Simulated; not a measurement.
# Er2B4Ir4, PBE: a self-consistent calculation at fixed positions

Program: an electronic-structure code (development build), plane waves with its own PAW datasets. The cell is a known structure type with other elements put in, then strained and with its atoms displaced. It was generated, and needn't be a real material.

## Input

Lengths are in Å, energies in eV and positions fractional. Keys for the starting density, mixing and convergence are left out.

```yaml
crystal:
  lattice:
    - [-0.058783, 4.629649, 2.866928]
    - [-0.021451, -4.748336, 3.052117]
    - [5.217975, 0.03806, -3.030897]
  atoms:
    - { symbol: Er, position: [0.01065, 0.995191, 0.001169] }
    - { symbol: Er, position: [0.757282, 0.294455, 0.493932] }
    - { symbol: B, position: [0.294363, 0.651045, 0.999022] }
    - { symbol: B, position: [0.692276, 0.331625, 0.986484] }
    - { symbol: B, position: [0.426415, 0.574616, 0.491632] }
    - { symbol: B, position: [0.075776, 0.943333, 0.5176] }
    - { symbol: Ir, position: [0.36289, 0.363595, 0.706147] }
    - { symbol: Ir, position: [0.596256, 0.614222, 0.248642] }
    - { symbol: Ir, position: [0.413443, 0.893973, 0.79013] }
    - { symbol: Ir, position: [0.1047, 0.630025, 0.238746] }
kpoints:
  mp_grid: { grid: [4, 4, 4], shift: [0.5, 0.0, 0.0] }
magnetization:
  spin_polarized: false
scf:
  occupations: { method: fermi_dirac }
  lower_state_search: "off"
hamiltonian:
  pseudopotentials: { kind: paw }
  xc: pbe
basis:
  ecutwfc: 420
```

## Result

- Free energy: -72542.9561 eV per cell, -7254.2956 eV per atom (its zero depends on the PAW datasets)
- Energy extrapolated to zero smearing: -72542.3752 eV per cell
- Valence electrons: 124
- k-points at the start of the run: 32
- Spin: not polarised

Electrons near each atom are the smooth valence density's integral over a sphere (radii in Å: Er 1.40, B 1.15, Ir 1.40). The spheres may overlap, only waves up to 11 Å⁻¹ are summed, and the values aren't ionic charges.

| Atom | Electrons |
|---|---|
| Er 1 | 20.03 |
| Er 2 | 20.03 |
| B 3 | 3.30 |
| B 4 | 3.44 |
| B 5 | 3.45 |
| B 6 | 3.23 |
| Ir 7 | 16.53 |
| Ir 8 | 16.54 |
| Ir 9 | 16.37 |
| Ir 10 | 16.62 |

Long-wave Fourier components of the smooth valence density, as its integral over the cell times exp(-iG·r), in electrons:

| h k l | d, Å | Re | Im |
|---|---|---|---|
| 0 0 1 | 5.176 | 0.82 | -1.47 |
| 1 -1 0 | 4.686 | 0.62 | -4.68 |
| 0 1 -1 | 4.605 | 5.11 | 0.28 |
| 0 1 0 | 4.537 | -6.62 | 1.51 |
| 1 0 -1 | 4.487 | -0.48 | 2.13 |
| 1 0 0 | 4.392 | -3.06 | -2.74 |
| 1 -1 -1 | 3.490 | 21.9 | 1.90 |
| 1 -1 1 | 3.459 | 18.4 | 2.59 |
| 1 1 -1 | 2.957 | 0.52 | 6.88 |
| 0 1 -2 | 2.882 | 25.7 | -31.4 |
| 1 0 -2 | 2.861 | 30.1 | 25.0 |
| 0 1 1 | 2.832 | 33.3 | 31.7 |
| 1 0 1 | 2.788 | 24.0 | -26.4 |
| 1 -2 1 | 2.715 | -3.06 | 1.44 |

This state isn't known to be the ground state.
